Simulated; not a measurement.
# Ge2Ag2La2, PBE: a self-consistent calculation at fixed positions

Program: an electronic-structure code (development build), plane waves with its own PAW datasets. The cell matches entry 1509369 of the Crystallography Open Database, at 1.022 times its volume per atom.

## Input

Lengths are in Å, energies in eV and positions fractional. Keys for the starting density, mixing and convergence are left out.

```yaml
crystal:
  lattice:
    - [2.296075, 3.976919, 0.0]
    - [-2.296075, 3.976919, 0.0]
    - [0.0, 0.0, 7.954846]
  atoms:
    - { symbol: Ge, position: [0.3333, 0.3334, 0.4582] }
    - { symbol: Ge, position: [0.6666, 0.6667, 0.9582] }
    - { symbol: Ag, position: [0.3333, 0.3334, 0.0014] }
    - { symbol: Ag, position: [0.6666, 0.6667, 0.5014] }
    - { symbol: La, position: [0.0, 0.0, 0.25] }
    - { symbol: La, position: [0.0, 0.0, 0.75] }
kpoints:
  mp_grid: { grid: [5, 5, 3], shift: [0.0, 0.0, 0.5] }
magnetization:
  spin_polarized: false
scf:
  occupations: { method: fermi_dirac }
  lower_state_search: "off"
hamiltonian:
  pseudopotentials: { kind: paw }
  xc: pbe
basis:
  ecutwfc: 420
```

## Result

- Free energy: -36275.1480 eV per cell, -6045.8580 eV per atom (its zero depends on the PAW datasets)
- Energy extrapolated to zero smearing: -36275.1302 eV per cell
- Valence electrons: 88
- k-points at the start of the run: 24
- Spin: not polarised

Electrons near each atom are the smooth valence density's integral over a sphere (radii in Å: Ge 1.40, Ag 1.40, La 1.40). The spheres may overlap, only waves up to 11 Å⁻¹ are summed, and the values aren't ionic charges.

| Atom | Electrons |
|---|---|
| Ge 1 | 12.96 |
| Ge 2 | 12.96 |
| Ag 3 | 18.17 |
| Ag 4 | 18.17 |
| La 5 | 8.18 |
| La 6 | 8.18 |

Long-wave Fourier components of the smooth valence density, as the integral over the cell of the density times exp(-iG·r), in electrons:

| h k l | d, Å | Re | Im |
|---|---|---|---|
| 0 0 2 | 3.977 | 37.2 | 10.7 |
| 1 1 0 | 3.977 | -14.3 | 0.00 |
| 0 1 0 | 3.977 | -14.3 | 0.01 |
| 1 0 0 | 3.977 | -14.3 | -0.01 |
| 1 1 1 | 3.557 | 5.06 | 6.59 |
| 1 1 -1 | 3.557 | -5.06 | 6.59 |
| 0 1 1 | 3.557 | -5.06 | -6.59 |
| 0 1 -1 | 3.557 | 5.05 | -6.59 |
| 1 0 1 | 3.557 | -5.05 | -6.59 |
| 1 0 -1 | 3.557 | 5.06 | -6.59 |
| 1 1 2 | 2.812 | -27.1 | -4.47 |
| 1 1 -2 | 2.812 | -27.1 | 4.47 |
| 0 1 2 | 2.812 | -27.1 | -4.47 |
| 0 1 -2 | 2.812 | -27.1 | 4.48 |

This state isn't known to be the ground state.
